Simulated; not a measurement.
# Si2Te4, PBE: a self-consistent calculation at fixed positions

Program: an electronic-structure code (development build), plane waves with its own PAW datasets. The cell is strained, with displaced atoms. It was generated, and needn't be a real material.

## Input

Lengths are in Å, energies in eV and positions fractional. Keys for the starting density, mixing and convergence are left out.

```yaml
crystal:
  lattice:
    - [6.50983, 3.751251, -0.015091]
    - [-2.146461, 3.710578, -0.007131]
    - [-0.00624, -0.016512, 6.776899]
  atoms:
    - { symbol: Si, position: [0.002676, 0.984793, 0.995516] }
    - { symbol: Si, position: [0.501323, 0.492996, 0.001133] }
    - { symbol: Te, position: [0.165384, 0.488978, 0.261745] }
    - { symbol: Te, position: [0.667895, 0.999149, 0.262421] }
    - { symbol: Te, position: [0.332789, 0.003436, 0.738241] }
    - { symbol: Te, position: [0.834038, 0.491467, 0.736003] }
kpoints:
  mp_grid: { grid: [3, 4, 3], shift: [0.0, 0.5, 0.0] }
magnetization:
  spin_polarized: false
scf:
  occupations: { method: fermi_dirac, width: 0.1096 }
  lower_state_search: "off"
hamiltonian:
  pseudopotentials: { kind: paw }
  xc: pbe
basis:
  ecutwfc: 420
```

## Result

- Free energy: -29189.0554 eV per cell, -4864.8426 eV per atom (its zero depends on the PAW datasets)
- Energy extrapolated to zero smearing: -29188.9534 eV per cell
- Valence electrons: 72
- k-points at the start of the run: 18
- Spin: not polarised

Electrons near each atom are the smooth valence density's integral over a sphere (radii in Å: Si 1.40, Te 1.40). The spheres may overlap, only waves up to 11 Å⁻¹ are summed, and the values aren't ionic charges.

| Atom | Electrons |
|---|---|
| Si 1 | 2.70 |
| Si 2 | 2.69 |
| Te 3 | 13.89 |
| Te 4 | 13.89 |
| Te 5 | 13.89 |
| Te 6 | 13.89 |

Long-wave Fourier components of the smooth valence density, as its integral over the cell times exp(-iG·r), in electrons:

| h k l | d, Å | Re | Im |
|---|---|---|---|
| 1 0 0 | 7.513 | 0.29 | 0.03 |
| 0 0 1 | 6.777 | 1.63 | 0.05 |
| 1 0 -1 | 5.042 | -0.25 | -0.21 |
| 1 0 1 | 5.022 | 0.08 | -0.24 |
| 0 1 0 | 4.287 | 0.03 | -1.55 |
| 2 0 0 | 3.757 | -18.8 | -0.07 |
| 1 -1 0 | 3.726 | -18.4 | 0.33 |
| 1 1 0 | 3.721 | -19.2 | -0.42 |
| 0 1 -1 | 3.628 | -0.02 | 0.14 |
| 0 1 1 | 3.617 | 0.21 | 0.24 |
| 0 0 2 | 3.388 | -38.1 | -0.15 |
| 2 0 -1 | 3.291 | 38.7 | -0.19 |
| 2 0 1 | 3.280 | -30.8 | -0.11 |
| 1 1 -1 | 3.268 | -30.4 | -0.67 |

This state isn't known to be the ground state.
